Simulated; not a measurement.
# Si2Se2Hf2, r2SCAN: a self-consistent calculation at fixed positions

Program: an electronic-structure code (development build), plane waves with its own PAW datasets. The cell is a known structure type with other elements put in, at an estimated volume. It was generated, and needn't be a real material.

## Input

Lengths are in Å, energies in eV and positions fractional. Keys for the starting density, mixing and convergence are left out.

```yaml
crystal:
  lattice:
    - [3.671178, 0.0, 0.0]
    - [0.0, 3.671178, 0.0]
    - [0.0, 0.0, 8.468832]
  atoms:
    - { symbol: Si, position: [0.0, 0.0, 0.0] }
    - { symbol: Si, position: [0.5, 0.5, 0.0] }
    - { symbol: Se, position: [0.5, 0.0, 0.6219] }
    - { symbol: Se, position: [0.0, 0.5, 0.3781] }
    - { symbol: Hf, position: [0.5, 0.0, 0.2574] }
    - { symbol: Hf, position: [0.0, 0.5, 0.7426] }
kpoints:
  mp_grid: { grid: [5, 5, 2], shift: [0.5, 0.5, 0.5] }
magnetization:
  spin_polarized: false
scf:
  occupations: { method: gaussian, width: 0.1605 }
  lower_state_search: "off"
hamiltonian:
  pseudopotentials: { kind: paw }
  xc: r2scan
basis:
  ecutwfc: 500
```

## Result

- Free energy: -43706.9322 eV per cell, -7284.4887 eV per atom (its zero depends on the PAW datasets)
- Energy extrapolated to zero smearing: -43706.9282 eV per cell
- Valence electrons: 92
- k-points at the start of the run: 6
- Spin: not polarised

Electrons near each atom are the smooth valence density's integral over a sphere (radii in Å: Si 1.40, Se 1.40, Hf 1.40). The spheres may overlap, only waves up to 11 Å⁻¹ are summed, and the values aren't ionic charges.

| Atom | Electrons |
|---|---|
| Si 1 | 3.47 |
| Si 2 | 3.47 |
| Se 3 | 15.22 |
| Se 4 | 15.22 |
| Hf 5 | 23.88 |
| Hf 6 | 23.88 |

Long-wave Fourier components of the smooth valence density, as its integral over the cell times exp(-iG·r), in electrons:

| h k l | d, Å | Re | Im |
|---|---|---|---|
| 0 0 1 | 8.469 | -17.2 | 0.00 |
| 0 0 2 | 4.234 | -36.0 | 0.00 |
| 0 1 1 | 3.368 | 0.00 | -20.9 |
| 0 1 -1 | 3.368 | 0.00 | 20.9 |
| 1 0 1 | 3.368 | 0.00 | 20.9 |
| 1 0 -1 | 3.368 | 0.00 | -20.9 |
| 0 0 3 | 2.823 | 20.0 | 0.00 |
| 0 1 2 | 2.774 | 0.00 | -17.8 |
| 0 1 -2 | 2.774 | 0.00 | 17.8 |
| 1 0 2 | 2.774 | 0.00 | 17.8 |
| 1 0 -2 | 2.774 | 0.00 | -17.8 |
| 1 1 0 | 2.596 | -49.6 | 0.00 |
| 1 -1 0 | 2.596 | -49.6 | 0.00 |
| 1 1 1 | 2.482 | 16.1 | 0.00 |

This state isn't known to be the ground state.
